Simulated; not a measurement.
# HoH2, PBE: a self-consistent calculation at fixed positions

Program: an electronic-structure code (development build), plane waves with its own PAW datasets. The cell matches entry 9009018 of the Crystallography Open Database, at 0.974 times its volume per atom.

## Input

Lengths are in Å, energies in eV and positions fractional. Keys for the starting density, mixing and convergence are left out.

```yaml
crystal:
  lattice:
    - [0.0, 2.559947, 2.559947]
    - [2.559947, 0.0, 2.559947]
    - [2.559947, 2.559947, 0.0]
  atoms:
    - { symbol: Ho, position: [0.0, 0.0, 0.0] }
    - { symbol: H, position: [0.25, 0.25, 0.25] }
    - { symbol: H, position: [0.75, 0.75, 0.75] }
kpoints:
  mp_grid: { grid: [6, 6, 6], shift: [0.0, 0.0, 0.0] }
magnetization:
  spin_polarized: false
scf:
  occupations: { method: fermi_dirac }
  lower_state_search: "off"
hamiltonian:
  pseudopotentials: { kind: paw }
  xc: pbe
basis:
  ecutwfc: 420
```

## Result

- Free energy: -11350.5243 eV per cell, -3783.5081 eV per atom (its zero depends on the PAW datasets)
- Energy extrapolated to zero smearing: -11350.1986 eV per cell
- Valence electrons: 23
- k-points at the start of the run: 16
- Spin: not polarised

Electrons near each atom are the smooth valence density's integral over a sphere (radii in Å: Ho 1.40, H 0.66). The spheres may overlap, only waves up to 11 Å⁻¹ are summed, and the values aren't ionic charges.

| Atom | Electrons |
|---|---|
| Ho 1 | 19.02 |
| H 2 | 0.70 |
| H 3 | 0.70 |

Long-wave Fourier components of the smooth valence density, as its integral over the cell times exp(-iG·r), in electrons:

| h k l | d, Å | Re | Im |
|---|---|---|---|
| 0 0 1 | 2.956 | 13.5 | 0.00 |
| 0 1 0 | 2.956 | 13.5 | 0.00 |
| 1 0 0 | 2.956 | 13.5 | 0.00 |
| 1 1 1 | 2.956 | 13.5 | 0.00 |
| 0 1 1 | 2.560 | 10.7 | 0.00 |
| 1 0 1 | 2.560 | 10.7 | 0.00 |
| 1 1 0 | 2.560 | 10.7 | 0.00 |
| 0 1 -1 | 1.810 | 9.11 | 0.00 |
| 1 0 -1 | 1.810 | 9.11 | 0.00 |
| 1 1 2 | 1.810 | 9.11 | 0.00 |
| 1 -1 0 | 1.810 | 9.11 | 0.00 |
| 1 2 1 | 1.810 | 9.11 | 0.00 |
| 2 1 1 | 1.810 | 9.11 | 0.00 |
| 0 1 2 | 1.544 | 6.35 | 0.00 |

This state isn't known to be the ground state.
